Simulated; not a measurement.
# Rb2MoIF6, PBE: a self-consistent calculation at fixed positions

Program: an electronic-structure code (development build), plane waves with its own PAW datasets. The cell is disordered. It was generated, and needn't be a real material.

## Input

Lengths are in Å, energies in eV and positions fractional. Keys for the starting density, mixing and convergence are left out.

```yaml
crystal:
  lattice:
    - [5.86721, -1.731588, 0.421766]
    - [-0.275187, 5.978546, 0.086132]
    - [0.302299, 0.026152, 5.9548]
  atoms:
    - { symbol: Rb, position: [0.378292, 0.995172, 0.912858] }
    - { symbol: Rb, position: [0.664524, 0.588645, 0.187598] }
    - { symbol: Mo, position: [0.885166, 0.875407, 0.649101] }
    - { symbol: I, position: [0.114119, 0.520752, 0.441081] }
    - { symbol: F, position: [0.135843, 0.30369, 0.116555] }
    - { symbol: F, position: [0.764378, 0.210499, 0.424302] }
    - { symbol: F, position: [0.237057, 0.146734, 0.423242] }
    - { symbol: F, position: [0.043953, 0.4929, 0.937749] }
    - { symbol: F, position: [0.213552, 0.361245, 0.759537] }
    - { symbol: F, position: [0.633117, 0.425218, 0.647245] }
kpoints:
  mp_grid: { grid: [3, 3, 3], shift: [0.0, 0.0, 0.0] }
magnetization:
  spin_polarized: false
scf:
  occupations: { method: fermi_dirac }
  lower_state_search: "off"
hamiltonian:
  pseudopotentials: { kind: paw }
  xc: pbe
basis:
  ecutwfc: 420
```

## Result

- Free energy: -23841.3581 eV per cell, -2384.1358 eV per atom (its zero depends on the PAW datasets)
- Energy extrapolated to zero smearing: -23841.1500 eV per cell
- Valence electrons: 91
- k-points at the start of the run: 14
- Spin: not polarised

Electrons near each atom are the smooth valence density's integral over a sphere (radii in Å: Rb 1.40, Mo 1.40, I 1.40, F 0.96). The spheres may overlap, only waves up to 11 Å⁻¹ are summed, and the values aren't ionic charges.

| Atom | Electrons |
|---|---|
| Rb 1 | 7.45 |
| Rb 2 | 7.48 |
| Mo 3 | 11.96 |
| I 4 | 14.81 |
| F 5 | 6.59 |
| F 6 | 6.59 |
| F 7 | 6.58 |
| F 8 | 6.57 |
| F 9 | 6.58 |
| F 10 | 6.58 |

Long-wave Fourier components of the smooth valence density, as its integral over the cell times exp(-iG·r), in electrons:

| h k l | d, Å | Re | Im |
|---|---|---|---|
| 0 0 1 | 5.912 | -16.1 | 5.11 |
| 1 0 0 | 5.751 | 19.7 | -8.99 |
| 0 1 0 | 5.651 | -18.3 | -12.5 |
| 1 -1 0 | 4.921 | 2.38 | 4.44 |
| 1 0 1 | 4.415 | -9.73 | -5.75 |
| 0 1 1 | 4.208 | -2.55 | 7.84 |
| 0 1 -1 | 3.973 | 5.50 | -3.05 |
| 1 -1 1 | 3.898 | 3.62 | 6.36 |
| 1 0 -1 | 3.881 | -5.17 | -5.85 |
| 1 -1 -1 | 3.676 | -5.66 | -4.43 |
| 1 1 0 | 3.496 | -19.6 | 5.48 |
| 1 1 1 | 3.171 | -20.4 | -11.7 |
| 2 -1 0 | 2.992 | 7.27 | 19.1 |
| 0 0 2 | 2.956 | 7.87 | 3.00 |

This state isn't known to be the ground state.
